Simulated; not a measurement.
# Au5ZnSe, r2SCAN: a self-consistent calculation at fixed positions

Program: an electronic-structure code (development build), plane waves with its own PAW datasets. The cell is a known structure type with other elements put in, then strained and with its atoms displaced. It was generated, and needn't be a real material.

## Input

Lengths are in Å, energies in eV and positions fractional. Keys for the starting density, mixing and convergence are left out.

```yaml
crystal:
  lattice:
    - [4.158406, 0.009499, -0.022379]
    - [0.009499, 4.154899, -0.080705]
    - [-0.039305, -0.141747, 7.491562]
  atoms:
    - { symbol: Au, position: [0.495272, 0.025765, 0.696845] }
    - { symbol: Au, position: [0.936544, 0.468491, 0.721672] }
    - { symbol: Au, position: [0.505598, 0.964416, 0.264977] }
    - { symbol: Au, position: [0.023113, 0.500052, 0.250658] }
    - { symbol: Au, position: [0.031827, 0.960782, 0.99322] }
    - { symbol: Zn, position: [0.473022, 0.492844, 0.019806] }
    - { symbol: Se, position: [0.028063, 0.063286, 0.522685] }
kpoints:
  mp_grid: { grid: [4, 4, 3], shift: [0.5, 0.5, 0.5] }
magnetization:
  spin_polarized: false
scf:
  occupations: { method: fermi_dirac }
  lower_state_search: "off"
hamiltonian:
  pseudopotentials: { kind: paw }
  xc: r2scan
basis:
  ecutwfc: 500
```

## Result

- Free energy: -74619.5697 eV per cell, -10659.9385 eV per atom (its zero depends on the PAW datasets)
- Energy extrapolated to zero smearing: -74619.5180 eV per cell
- Valence electrons: 123
- k-points at the start of the run: 24
- Spin: not polarised

Electrons near each atom are the smooth valence density's integral over a sphere (radii in Å: Au 1.40, Zn 1.40, Se 1.40). The spheres may overlap, only waves up to 11 Å⁻¹ are summed, and the values aren't ionic charges.

| Atom | Electrons |
|---|---|
| Au 1 | 18.04 |
| Au 2 | 18.08 |
| Au 3 | 17.86 |
| Au 4 | 17.89 |
| Au 5 | 17.86 |
| Zn 6 | 11.17 |
| Se 7 | 15.52 |

Long-wave Fourier components of the smooth valence density, as its integral over the cell times exp(-iG·r), in electrons:

| h k l | d, Å | Re | Im |
|---|---|---|---|
| 0 0 1 | 7.487 | 3.30 | 0.28 |
| 1 0 0 | 4.158 | 16.0 | -3.18 |
| 0 1 0 | 4.153 | 15.9 | -3.77 |
| 0 0 2 | 3.744 | -16.5 | -15.3 |
| 0 1 -1 | 3.692 | -18.5 | 5.25 |
| 1 0 -1 | 3.651 | 2.03 | -5.95 |
| 1 0 1 | 3.619 | -10.1 | -0.05 |
| 0 1 1 | 3.574 | -2.06 | 11.6 |
| 1 1 0 | 2.945 | -15.1 | -8.98 |
| 1 -1 0 | 2.932 | -16.0 | -1.45 |
| 0 1 -2 | 2.835 | 18.0 | 0.37 |
| 1 0 -2 | 2.797 | 11.3 | -9.13 |
| 1 1 -1 | 2.773 | 11.0 | 5.43 |
| 1 0 2 | 2.768 | 12.3 | -6.34 |

This state isn't known to be the ground state.
